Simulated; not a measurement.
# Cu2Si2Pr, r2SCAN: a self-consistent calculation at fixed positions

Program: an electronic-structure code (development build), plane waves with its own PAW datasets. The cell is a known structure type with other elements put in, at an estimated volume. It was generated, and needn't be a real material.

## Input

Lengths are in Å, energies in eV and positions fractional. Keys for the starting density, mixing and convergence are left out.

```yaml
crystal:
  lattice:
    - [0.0, 3.975222, 0.0]
    - [3.975222, 0.0, 0.0]
    - [1.987611, 1.987611, -5.064303]
  atoms:
    - { symbol: Cu, position: [0.75, 0.25, 0.5] }
    - { symbol: Cu, position: [0.25, 0.75, 0.5] }
    - { symbol: Si, position: [0.368, 0.368, 0.264] }
    - { symbol: Si, position: [0.632, 0.632, 0.736] }
    - { symbol: Pr, position: [0.0, 0.0, 0.0] }
kpoints:
  mp_grid: { grid: [5, 5, 4], shift: [0.0, 0.0, 0.0] }
magnetization:
  spin_polarized: false
scf:
  occupations: { method: fermi_dirac }
  lower_state_search: standard
hamiltonian:
  pseudopotentials: { kind: paw }
  xc: r2scan
basis:
  ecutwfc: 500
```

## Result

- Free energy: -21490.8641 eV per cell, -4298.1728 eV per atom (its zero depends on the PAW datasets)
- Energy extrapolated to zero smearing: -21490.7052 eV per cell
- Valence electrons: 59
- k-points at the start of the run: 33
- Spin: not polarised

Electrons near each atom are the smooth valence density's integral over a sphere (radii in Å: Cu 1.40, Si 1.40, Pr 1.40). The spheres may overlap, only waves up to 11 Å⁻¹ are summed, and the values aren't ionic charges.

| Atom | Electrons |
|---|---|
| Cu 1 | 19.01 |
| Cu 2 | 19.01 |
| Si 3 | 3.67 |
| Si 4 | 3.67 |
| Pr 5 | 10.43 |

Long-wave Fourier components of the smooth valence density, as its integral over the cell times exp(-iG·r), in electrons:

| h k l | d, Å | Re | Im |
|---|---|---|---|
| 0 0 1 | 5.064 | -25.4 | 0.00 |
| 0 1 0 | 3.700 | 4.82 | 0.00 |
| 0 1 1 | 3.700 | 4.82 | 0.00 |
| 1 0 0 | 3.700 | 4.82 | 0.00 |
| 1 0 1 | 3.700 | 4.82 | 0.00 |
| 1 1 1 | 2.811 | -21.6 | 0.00 |
| 1 -1 0 | 2.811 | -21.6 | 0.00 |
| 0 1 2 | 2.573 | 5.30 | 0.00 |
| 0 1 -1 | 2.573 | 5.30 | 0.00 |
| 1 0 2 | 2.573 | 5.30 | 0.00 |
| 1 0 -1 | 2.573 | 5.30 | 0.00 |
| 0 0 2 | 2.532 | 29.6 | 0.00 |
| 1 1 0 | 2.458 | 30.0 | 0.00 |
| 1 1 2 | 2.458 | 30.1 | 0.00 |

This state isn't known to be the ground state.
